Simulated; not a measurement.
# PbPd2La, PBE: a self-consistent calculation at fixed positions

Program: an electronic-structure code (development build), plane waves with its own PAW datasets. The cell is a known structure type with other elements put in, then strained and with its atoms displaced. It was generated, and needn't be a real material.

## Input

Lengths are in Å, energies in eV and positions fractional. Keys for the starting density, mixing and convergence are left out.

```yaml
crystal:
  lattice:
    - [-0.006521, 3.439037, 3.502156]
    - [3.456993, -0.022212, 3.517847]
    - [3.456123, 3.453857, -0.021341]
  atoms:
    - { symbol: Pb, position: [0.958726, 0.01606, 0.012616] }
    - { symbol: Pd, position: [0.272779, 0.25799, 0.250519] }
    - { symbol: Pd, position: [0.770713, 0.706243, 0.755415] }
    - { symbol: La, position: [0.490345, 0.475277, 0.496233] }
kpoints:
  mp_grid: { grid: [5, 5, 5], shift: [0.0, 0.0, 0.5] }
magnetization:
  spin_polarized: false
scf:
  occupations: { method: fermi_dirac, width: 0.0671 }
  lower_state_search: "off"
hamiltonian:
  pseudopotentials: { kind: paw }
  xc: pbe
basis:
  ecutwfc: 420
```

## Result

- Free energy: -32104.3649 eV per cell, -8026.0912 eV per atom (its zero depends on the PAW datasets)
- Energy extrapolated to zero smearing: -32104.3435 eV per cell
- Valence electrons: 61
- k-points at the start of the run: 63
- Spin: not polarised

Electrons near each atom are the smooth valence density's integral over a sphere (radii in Å: Pb 1.40, Pd 1.40, La 1.40). The spheres may overlap, only waves up to 11 Å⁻¹ are summed, and the values aren't ionic charges.

| Atom | Electrons |
|---|---|
| Pb 1 | 12.16 |
| Pd 2 | 17.34 |
| Pd 3 | 17.32 |
| La 4 | 8.37 |

Long-wave Fourier components of the smooth valence density, as its integral over the cell times exp(-iG·r), in electrons:

| h k l | d, Å | Re | Im |
|---|---|---|---|
| 0 1 0 | 4.032 | -0.91 | -2.41 |
| 0 0 1 | 4.030 | 4.00 | -0.91 |
| 1 0 0 | 4.008 | 3.10 | 2.11 |
| 1 1 1 | 3.998 | 8.03 | -0.86 |
| 1 1 0 | 3.521 | -12.1 | 3.12 |
| 0 1 1 | 3.460 | -12.1 | -3.04 |
| 1 0 1 | 3.457 | -12.1 | 5.98 |
| 0 1 -1 | 2.480 | 27.7 | 2.76 |
| 1 0 -1 | 2.470 | 27.6 | -0.26 |
| 1 2 1 | 2.466 | 26.7 | 2.17 |
| 2 1 1 | 2.454 | 26.8 | -0.74 |
| 1 -1 0 | 2.448 | 26.5 | -2.93 |
| 1 1 2 | 2.443 | 27.3 | -0.52 |
| 1 1 -1 | 2.123 | -0.15 | 0.77 |

This state isn't known to be the ground state.
